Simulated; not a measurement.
# Zr2Mo4, PBE with spin-orbit coupling: a self-consistent calculation at fixed positions

Program: an electronic-structure code (development build), plane waves with its own PAW datasets. The cell is a known structure type with other elements put in, at an estimated volume. It was generated, and needn't be a real material.

## Input

Lengths are in Å, energies in eV and positions fractional. Keys for the starting density, mixing and convergence are left out.

```yaml
crystal:
  lattice:
    - [0.0, 3.79979564, 3.79979564]
    - [3.79979564, 0.0, 3.79979564]
    - [3.79979564, 3.79979564, 0.0]
  atoms:
    - { symbol: Zr, position: [0.0, 0.0, 0.0] }
    - { symbol: Zr, position: [0.25, 0.25, 0.25] }
    - { symbol: Mo, position: [0.625, 0.625, 0.625], spin: 2, spin_axis: [0.70711, 0.70711, 0.0] }
    - { symbol: Mo, position: [0.125, 0.625, 0.625], spin: 2, spin_axis: [0.70711, 0.70711, 0.0] }
    - { symbol: Mo, position: [0.625, 0.625, 0.125], spin: 2, spin_axis: [0.70711, 0.70711, 0.0] }
    - { symbol: Mo, position: [0.625, 0.125, 0.625], spin: 2, spin_axis: [0.70711, 0.70711, 0.0] }
kpoints:
  mp_grid: { grid: [4, 4, 4], shift: [0.0, 0.0, 0.0] }
magnetization:
  noncollinear: true
  spin_orbit: true
scf:
  occupations: { method: fermi_dirac }
hamiltonian:
  pseudopotentials: { kind: paw_fr }
  xc: pbe
basis:
  ecutwfc: 420
```

## Result

- Free energy: -28199.1006 eV per cell, -4699.8501 eV per atom (its zero depends on the PAW datasets)
- Energy extrapolated to zero smearing: -28199.0606 eV per cell
- Valence electrons: 80
- k-points at the start of the run: 18
- Spin: spinor wavefunctions, with every site's spin moment under 0.01 μB

Electrons near each atom are the smooth valence density's integral over a sphere (radii in Å: Zr 1.40, Mo 1.40). The spheres may overlap, only waves up to 11 Å⁻¹ are summed, and the values aren't ionic charges.

| Atom | Electrons |
|---|---|
| Zr 1 | 9.99 |
| Zr 2 | 9.99 |
| Mo 3 | 12.85 |
| Mo 4 | 12.85 |
| Mo 5 | 12.85 |
| Mo 6 | 12.85 |

Long-wave Fourier components of the smooth valence density, as its integral over the cell times exp(-iG·r), in electrons:

| h k l | d, Å | Re | Im |
|---|---|---|---|
| 0 1 0 | 4.388 | -6.38 | 6.38 |
| 1 0 0 | 4.388 | -6.38 | 6.38 |
| 0 0 1 | 4.388 | -6.38 | 6.38 |
| 1 1 1 | 4.388 | -6.38 | -6.38 |
| 0 1 -1 | 2.687 | 10.2 | 0.00 |
| 1 0 -1 | 2.687 | 10.2 | 0.00 |
| 1 2 1 | 2.687 | 10.2 | 0.00 |
| 1 -1 0 | 2.687 | 10.2 | 0.00 |
| 2 1 1 | 2.687 | 10.2 | 0.00 |
| 1 1 2 | 2.687 | 10.2 | 0.00 |
| 0 2 1 | 2.291 | 11.7 | 11.7 |
| 1 1 -1 | 2.291 | 11.7 | -11.7 |
| 1 2 0 | 2.291 | 11.7 | 11.7 |
| 1 -1 1 | 2.291 | 11.7 | -11.7 |

This state isn't known to be the ground state.
